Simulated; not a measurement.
# BrSmIn2O4, PBE: a self-consistent calculation at fixed positions

Program: an electronic-structure code (development build), plane waves with its own PAW datasets. The cell is a known structure type with other elements put in, then strained and with its atoms displaced. It was generated, and needn't be a real material.

## Input

Lengths are in Å, energies in eV and positions fractional. Keys for the starting density, mixing and convergence are left out.

```yaml
crystal:
  lattice:
    - [3.779932, -0.005676, -0.014828]
    - [-0.005676, 3.780613, -0.034941]
    - [-0.034881, -0.082194, 8.86384]
  atoms:
    - { symbol: Br, position: [0.025482, 0.026238, 0.509981] }
    - { symbol: Sm, position: [0.946811, 0.015243, 0.990529] }
    - { symbol: In, position: [0.502804, 0.461001, 0.731253] }
    - { symbol: In, position: [0.515695, 0.497044, 0.27563] }
    - { symbol: O, position: [0.502246, 0.984937, 0.826144] }
    - { symbol: O, position: [0.015235, 0.490522, 0.818139] }
    - { symbol: O, position: [0.47615, 0.058712, 0.180045] }
    - { symbol: O, position: [0.043475, 0.481911, 0.167568] }
kpoints:
  mp_grid: { grid: [5, 5, 2], shift: [0.5, 0.0, 0.0] }
magnetization:
  spin_polarized: false
scf:
  occupations: { method: fermi_dirac }
  lower_state_search: "off"
hamiltonian:
  pseudopotentials: { kind: paw }
  xc: pbe
basis:
  ecutwfc: 420
```

## Result

- Free energy: -24490.9197 eV per cell, -3061.3650 eV per atom (its zero depends on the PAW datasets)
- Energy extrapolated to zero smearing: -24490.5754 eV per cell
- Valence electrons: 73
- k-points at the start of the run: 26
- Spin: not polarised

Electrons near each atom are the smooth valence density's integral over a sphere (radii in Å: Br 1.40, Sm 1.40, In 1.40, O 0.95). The spheres may overlap, only waves up to 11 Å⁻¹ are summed, and the values aren't ionic charges.

| Atom | Electrons |
|---|---|
| Br 1 | 6.03 |
| Sm 2 | 13.72 |
| In 3 | 11.79 |
| In 4 | 11.84 |
| O 5 | 5.76 |
| O 6 | 5.74 |
| O 7 | 5.73 |
| O 8 | 5.68 |

Long-wave Fourier components of the smooth valence density, as its integral over the cell times exp(-iG·r), in electrons:

| h k l | d, Å | Re | Im |
|---|---|---|---|
| 0 0 1 | 8.863 | 15.4 | 1.45 |
| 0 0 2 | 4.431 | -15.4 | 1.26 |
| 0 1 0 | 3.780 | -3.22 | -6.21 |
| 1 0 0 | 3.780 | -3.79 | 1.28 |
| 0 1 -1 | 3.501 | 8.58 | -1.99 |
| 1 0 -1 | 3.487 | 9.06 | 1.46 |
| 1 0 1 | 3.467 | 7.18 | 3.58 |
| 0 1 1 | 3.454 | 8.00 | -0.05 |
| 0 0 3 | 2.954 | -6.03 | 0.96 |
| 0 1 -2 | 2.903 | 26.8 | 0.91 |
| 1 0 -2 | 2.887 | 26.5 | 3.29 |
| 1 0 2 | 2.865 | 22.6 | 2.14 |
| 0 1 2 | 2.850 | 22.1 | 2.65 |
| 1 -1 0 | 2.677 | 6.61 | 1.28 |

This state isn't known to be the ground state.
